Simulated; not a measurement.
# SrPr, a composed functional: a self-consistent calculation at fixed positions

Program: an electronic-structure code (development build), plane waves with its own PAW datasets. The cell is a known structure type with other elements put in, at an estimated volume. It was generated, and needn't be a real material.

## Input

Lengths are in Å, energies in eV and positions fractional. Keys for the starting density, mixing and convergence are left out.

```yaml
crystal:
  lattice:
    - [4.022305, 0.0, 0.0]
    - [0.0, 4.022305, 0.0]
    - [0.0, 0.0, 4.022305]
  atoms:
    - { symbol: Sr, position: [0.0, 0.0, 0.0] }
    - { symbol: Pr, position: [0.5, 0.5, 0.5] }
kpoints:
  mp_grid: { grid: [5, 5, 5], shift: [0.5, 0.5, 0.5] }
magnetization:
  spin_polarized: false
scf:
  occupations: { method: fermi_dirac }
  lower_state_search: "off"
hamiltonian:
  pseudopotentials: { kind: paw }
  xc:
    exchange: { pbe: { weight: 1.0, kappa: 0.497, mu: 0.1528 } }
    correlation: lyp
basis:
  ecutwfc: 420
```

## Result

- Free energy: -10347.9923 eV per cell, -5173.9962 eV per atom (its zero depends on the PAW datasets)
- Energy extrapolated to zero smearing: -10347.7209 eV per cell
- Valence electrons: 23
- k-points at the start of the run: 10
- Spin: not polarised

Electrons near each atom are the smooth valence density's integral over a sphere (radii in Å: Sr 1.40, Pr 1.40). The spheres may overlap, only waves up to 11 Å⁻¹ are summed, and the values aren't ionic charges.

| Atom | Electrons |
|---|---|
| Sr 1 | 8.21 |
| Pr 2 | 10.52 |

Long-wave Fourier components of the smooth valence density, as its integral over the cell times exp(-iG·r), in electrons:

| h k l | d, Å | Re | Im |
|---|---|---|---|
| 0 0 1 | 4.022 | -1.64 | 0.00 |
| 0 1 0 | 4.022 | -1.64 | 0.00 |
| 1 0 0 | 4.022 | -1.64 | 0.00 |
| 0 1 1 | 2.844 | 9.44 | 0.00 |
| 0 1 -1 | 2.844 | 9.44 | 0.00 |
| 1 0 1 | 2.844 | 9.44 | 0.00 |
| 1 0 -1 | 2.844 | 9.44 | 0.00 |
| 1 1 0 | 2.844 | 9.44 | 0.00 |
| 1 -1 0 | 2.844 | 9.44 | 0.00 |
| 1 1 1 | 2.322 | -0.41 | 0.00 |
| 1 1 -1 | 2.322 | -0.41 | 0.00 |
| 1 -1 1 | 2.322 | -0.41 | 0.00 |
| 1 -1 -1 | 2.322 | -0.41 | 0.00 |
| 0 0 2 | 2.011 | 4.99 | 0.00 |

This state isn't known to be the ground state.
